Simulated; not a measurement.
# RbZn4As3, r2SCAN with spin-orbit coupling: a self-consistent calculation at fixed positions

Program: an electronic-structure code (development build), plane waves with its own PAW datasets. The cell is strained, with displaced atoms. It was generated, and needn't be a real material.

## Input

Lengths are in Å, energies in eV and positions fractional. Keys for the starting density, mixing and convergence are left out.

```yaml
crystal:
  lattice:
    - [4.200347, -0.00488, 0.008849]
    - [-0.00488, 4.005789, -0.000463]
    - [0.021968, -0.001149, 10.477442]
  atoms:
    - { symbol: Rb, position: [0.97391, 0.983647, 0.488304] }
    - { symbol: Zn, position: [0.998081, 0.48133, 0.146406] }
    - { symbol: Zn, position: [0.482259, 0.962559, 0.152941] }
    - { symbol: Zn, position: [0.953465, 0.494286, 0.849017] }
    - { symbol: Zn, position: [0.492966, 0.023989, 0.834581] }
    - { symbol: As, position: [0.560642, 0.476432, 0.302591] }
    - { symbol: As, position: [0.479863, 0.506579, 0.701995] }
    - { symbol: As, position: [0.01057, 0.016376, 0.990116] }
kpoints:
  mp_grid: { grid: [4, 5, 2], shift: [0.0, 0.0, 0.5] }
magnetization:
  noncollinear: true
  spin_orbit: true
scf:
  occupations: { method: gaussian, width: 0.1055 }
hamiltonian:
  pseudopotentials: { kind: paw_fr }
  xc: r2scan
basis:
  ecutwfc: 500
```

## Result

- Free energy: -31154.8845 eV per cell, -3894.3606 eV per atom (its zero depends on the PAW datasets)
- Energy extrapolated to zero smearing: -31154.8845 eV per cell
- Valence electrons: 102
- k-points at the start of the run: 20
- Spin: spinor wavefunctions, with every site's spin moment under 0.01 μB

Electrons near each atom are the smooth valence density's integral over a sphere (radii in Å: Rb 1.40, Zn 1.40, As 1.40). The spheres may overlap, only waves up to 11 Å⁻¹ are summed, and the values aren't ionic charges.

| Atom | Electrons |
|---|---|
| Rb 1 | 7.50 |
| Zn 2 | 11.25 |
| Zn 3 | 11.19 |
| Zn 4 | 11.33 |
| Zn 5 | 11.37 |
| As 6 | 14.11 |
| As 7 | 14.20 |
| As 8 | 14.36 |

Long-wave Fourier components of the smooth valence density, as its integral over the cell times exp(-iG·r), in electrons:

| h k l | d, Å | Re | Im |
|---|---|---|---|
| 0 0 1 | 10.477 | 23.4 | 1.10 |
| 0 0 2 | 5.239 | -16.5 | 2.33 |
| 1 0 0 | 4.200 | -5.93 | 4.55 |
| 0 1 0 | 4.006 | -6.64 | -2.59 |
| 1 0 1 | 3.904 | 17.1 | -2.91 |
| 1 0 -1 | 3.893 | 11.1 | -0.71 |
| 0 1 -1 | 3.742 | 11.6 | -2.06 |
| 0 1 1 | 3.741 | 12.5 | -1.24 |
| 0 0 3 | 3.493 | -10.9 | -2.63 |
| 1 0 2 | 3.284 | 27.9 | -0.37 |
| 1 0 -2 | 3.270 | 39.9 | -4.25 |
| 0 1 -2 | 3.182 | 26.0 | -0.63 |
| 0 1 2 | 3.182 | 33.2 | 1.75 |
| 1 -1 0 | 2.902 | -0.41 | -4.56 |

This state isn't known to be the ground state.
